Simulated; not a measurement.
# Bi2CO5, r2SCANh: a self-consistent calculation at fixed positions

Program: an electronic-structure code (development build), plane waves with its own PAW datasets. The cell is strained, with displaced atoms. It was generated, and needn't be a real material.

## Input

Lengths are in Å, energies in eV and positions fractional. Keys for the starting density, mixing and convergence are left out.

```yaml
crystal:
  lattice:
    - [0.02565, 3.886102, 0.012424]
    - [3.938839, 0.02567, -0.023924]
    - [2.024568, 1.933889, -7.112848]
  atoms:
    - { symbol: Bi, position: [0.991301, 0.002508, 0.001155] }
    - { symbol: Bi, position: [0.694986, 0.695577, 0.628894] }
    - { symbol: C, position: [0.359979, 0.325405, 0.325493] }
    - { symbol: O, position: [0.611913, 0.11421, 0.792021] }
    - { symbol: O, position: [0.109366, 0.566757, 0.806657] }
    - { symbol: O, position: [0.605085, 0.307065, 0.399225] }
    - { symbol: O, position: [0.000945, 0.278255, 0.412514] }
    - { symbol: O, position: [0.448582, 0.446287, 0.128148] }
kpoints:
  mp_grid: { grid: [3, 3, 2], shift: [0, 0, 0] }
magnetization:
  spin_polarized: false
scf:
  occupations: { method: fermi_dirac, width: 0.0208 }
hamiltonian:
  pseudopotentials: { kind: paw }
  xc: r2scanh
basis:
  ecutwfc: 500
```

## Result

The hybrid ran on the mesh above. Its free energy and density were then corrected to a 5×5×3 mesh, by adding the change that an r2SCAN run showed between the two meshes.

- Free energy: -27905.4940 eV per cell, -3488.1868 eV per atom (its zero depends on the PAW datasets)
- Valence electrons: 64
- k-points at the start of the run: 10
- Spin: not polarised

Electrons near each atom are the smooth valence density's integral over a sphere (radii in Å: Bi 1.40, C 1.06, O 0.95). The spheres may overlap, only waves up to 11 Å⁻¹ are summed, and the values aren't ionic charges.

| Atom | Electrons |
|---|---|
| Bi 1 | 12.45 |
| Bi 2 | 12.61 |
| C 3 | 5.59 |
| O 4 | 5.67 |
| O 5 | 5.66 |
| O 6 | 6.18 |
| O 7 | 5.95 |
| O 8 | 5.79 |

Long-wave Fourier components of the smooth valence density, as the integral over the cell of the density times exp(-iG·r), in electrons:

| h k l | d, Å | Re | Im |
|---|---|---|---|
| 0 0 1 | 7.107 | 0.42 | 6.67 |
| 0 1 1 | 3.807 | -3.25 | 4.31 |
| 0 1 0 | 3.784 | -3.04 | -5.97 |
| 1 0 0 | 3.754 | 1.03 | 9.03 |
| 1 0 1 | 3.742 | 0.68 | -6.48 |
| 0 0 2 | 3.553 | 2.80 | 2.44 |
| 0 1 2 | 3.047 | 23.8 | 1.43 |
| 1 0 -1 | 3.014 | 12.9 | -9.26 |
| 0 1 -1 | 3.011 | 20.1 | -1.11 |
| 1 0 2 | 2.995 | 15.1 | 8.32 |
| 1 1 1 | 2.784 | 8.91 | -1.33 |
| 1 -1 0 | 2.748 | 10.1 | 1.25 |
| 1 1 2 | 2.596 | 3.72 | -5.53 |
| 1 1 0 | 2.589 | 4.15 | 5.95 |

This state isn't known to be the ground state.
